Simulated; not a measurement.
# Sc2F4LuAl3, r2SCAN: a self-consistent calculation at fixed positions

Program: an electronic-structure code (development build), plane waves with its own PAW datasets. The cell is a stack of two films. It was generated, and needn't be a real material.

## Input

Lengths are in Å, energies in eV and positions fractional. Keys for the starting density, mixing and convergence are left out.

```yaml
crystal:
  lattice:
    - [3.932515, -0.149044, -0.132386]
    - [-0.177493, 4.478191, 0.036758]
    - [-0.328688, 0.076635, 9.69051]
  atoms:
    - { symbol: Sc, position: [0.693156, 0.246488, 0.447345] }
    - { symbol: Sc, position: [0.178615, 0.741824, 0.212556] }
    - { symbol: F, position: [0.694095, 0.550546, 0.123894] }
    - { symbol: F, position: [0.156995, 0.428421, 0.376348] }
    - { symbol: F, position: [0.706957, 0.965632, 0.291798] }
    - { symbol: F, position: [0.177281, 0.066741, 0.051918] }
    - { symbol: Lu, position: [0.482641, 0.596059, 0.884702] }
    - { symbol: Al, position: [0.958383, 0.117077, 0.891926] }
    - { symbol: Al, position: [0.480061, 0.073199, 0.682847] }
    - { symbol: Al, position: [0.991203, 0.588695, 0.65966] }
kpoints:
  mp_grid: { grid: [5, 4, 2], shift: [0.5, 0.5, 0.0] }
magnetization:
  spin_polarized: false
scf:
  occupations: { method: fermi_dirac }
  lower_state_search: "off"
hamiltonian:
  pseudopotentials: { kind: paw }
  xc: r2scan
basis:
  ecutwfc: 500
```

## Result

- Free energy: -23892.0384 eV per cell, -2389.2038 eV per atom (its zero depends on the PAW datasets)
- Energy extrapolated to zero smearing: -23891.9405 eV per cell
- Valence electrons: 84
- k-points at the start of the run: 20
- Spin: not polarised

Electrons near each atom are the smooth valence density's integral over a sphere (radii in Å: Sc 1.40, F 0.96, Lu 1.40, Al 1.40). The spheres may overlap, only waves up to 11 Å⁻¹ are summed, and the values aren't ionic charges.

| Atom | Electrons |
|---|---|
| Sc 1 | 9.71 |
| Sc 2 | 9.51 |
| F 3 | 6.73 |
| F 4 | 6.77 |
| F 5 | 6.77 |
| F 6 | 6.80 |
| Lu 7 | 22.98 |
| Al 8 | 2.74 |
| Al 9 | 2.14 |
| Al 10 | 2.00 |

Long-wave Fourier components of the smooth valence density, as its integral over the cell times exp(-iG·r), in electrons:

| h k l | d, Å | Re | Im |
|---|---|---|---|
| 0 0 1 | 9.673 | 14.8 | -9.47 |
| 0 0 2 | 4.837 | 0.05 | 20.5 |
| 0 1 0 | 4.468 | -15.8 | 8.81 |
| 0 1 1 | 4.075 | -10.4 | 7.89 |
| 0 1 -1 | 4.037 | -6.23 | 26.8 |
| 1 0 0 | 3.917 | -15.4 | -0.41 |
| 1 0 -1 | 3.718 | -12.8 | 6.23 |
| 1 0 1 | 3.549 | -9.73 | -22.4 |
| 0 1 2 | 3.302 | -2.64 | -27.0 |
| 0 1 -2 | 3.262 | -2.01 | 0.91 |
| 0 0 3 | 3.224 | -10.4 | 5.98 |
| 1 0 -2 | 3.148 | -2.43 | 18.0 |
| 1 -1 0 | 3.064 | 6.88 | 9.71 |
| 1 -1 -1 | 2.973 | 26.7 | -13.9 |

This state isn't known to be the ground state.
